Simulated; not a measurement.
# Zn2Fe4Te8, r2SCAN: a self-consistent calculation at fixed positions

Program: an electronic-structure code (development build), plane waves with its own PAW datasets. The cell is a known structure type with other elements put in, at an estimated volume. It was generated, and needn't be a real material.

## Input

Lengths are in Å, energies in eV and positions fractional. Keys for the starting density, mixing and convergence are left out.

```yaml
crystal:
  lattice:
    - [0.0, 5.730956, 5.730956]
    - [5.730956, 0.0, 5.730956]
    - [5.730956, 5.730956, 0.0]
  atoms:
    - { symbol: Zn, position: [0.0, 0.0, 0.0] }
    - { symbol: Zn, position: [0.25, 0.25, 0.25] }
    - { symbol: Fe, position: [0.625, 0.625, 0.625] }
    - { symbol: Fe, position: [0.125, 0.625, 0.625] }
    - { symbol: Fe, position: [0.625, 0.625, 0.125] }
    - { symbol: Fe, position: [0.625, 0.125, 0.625] }
    - { symbol: Te, position: [0.375, 0.375, 0.375] }
    - { symbol: Te, position: [0.375, 0.875, 0.875] }
    - { symbol: Te, position: [0.375, 0.375, 0.875] }
    - { symbol: Te, position: [0.875, 0.375, 0.875] }
    - { symbol: Te, position: [0.875, 0.375, 0.375] }
    - { symbol: Te, position: [0.875, 0.875, 0.875] }
    - { symbol: Te, position: [0.375, 0.875, 0.375] }
    - { symbol: Te, position: [0.875, 0.875, 0.375] }
kpoints:
  mp_grid: { grid: [3, 3, 3], shift: [0.0, 0.0, 0.0] }
magnetization:
  spin_polarized: false
scf:
  occupations: { method: fermi_dirac }
  lower_state_search: "off"
hamiltonian:
  pseudopotentials: { kind: paw }
  xc: r2scan
basis:
  ecutwfc: 500
```

## Result

- Free energy: -80548.0524 eV per cell, -5753.4323 eV per atom (its zero depends on the PAW datasets)
- Energy extrapolated to zero smearing: -80547.8110 eV per cell
- Valence electrons: 216
- k-points at the start of the run: 4
- Spin: not polarised

Electrons near each atom are the smooth valence density's integral over a sphere (radii in Å: Zn 1.40, Fe 1.40, Te 1.40). The spheres may overlap, only waves up to 11 Å⁻¹ are summed, and the values aren't ionic charges.

| Atom | Electrons |
|---|---|
| Zn 1 | 11.64 |
| Zn 2 | 11.64 |
| Fe 3 | 15.16 |
| Fe 4 | 15.16 |
| Fe 5 | 15.16 |
| Fe 6 | 15.16 |
| Te 7 | 14.08 |
| Te 8 | 14.08 |
| Te 9 | 14.08 |
| Te 10 | 14.08 |
| Te 11 | 14.08 |
| Te 12 | 14.08 |
| Te 13 | 14.08 |
| Te 14 | 14.08 |

Long-wave Fourier components of the smooth valence density, as its integral over the cell times exp(-iG·r), in electrons:

| h k l | d, Å | Re | Im |
|---|---|---|---|
| 0 0 1 | 6.617 | -9.97 | 9.97 |
| 0 1 0 | 6.617 | -9.97 | 9.97 |
| 1 0 0 | 6.617 | -9.97 | 9.97 |
| 1 1 1 | 6.617 | -9.97 | -9.97 |
| 1 2 1 | 4.052 | 19.2 | 0.00 |
| 2 1 1 | 4.052 | 19.2 | 0.00 |
| 0 1 -1 | 4.052 | 19.2 | 0.00 |
| 1 0 -1 | 4.052 | 19.2 | 0.00 |
| 1 1 2 | 4.052 | 19.2 | 0.00 |
| 1 -1 0 | 4.052 | 19.2 | 0.00 |
| 0 1 2 | 3.456 | 26.4 | 26.4 |
| 0 2 1 | 3.456 | 26.4 | 26.4 |
| 1 0 2 | 3.456 | 26.4 | 26.4 |
| 1 1 -1 | 3.456 | 26.4 | -26.4 |

This state isn't known to be the ground state.
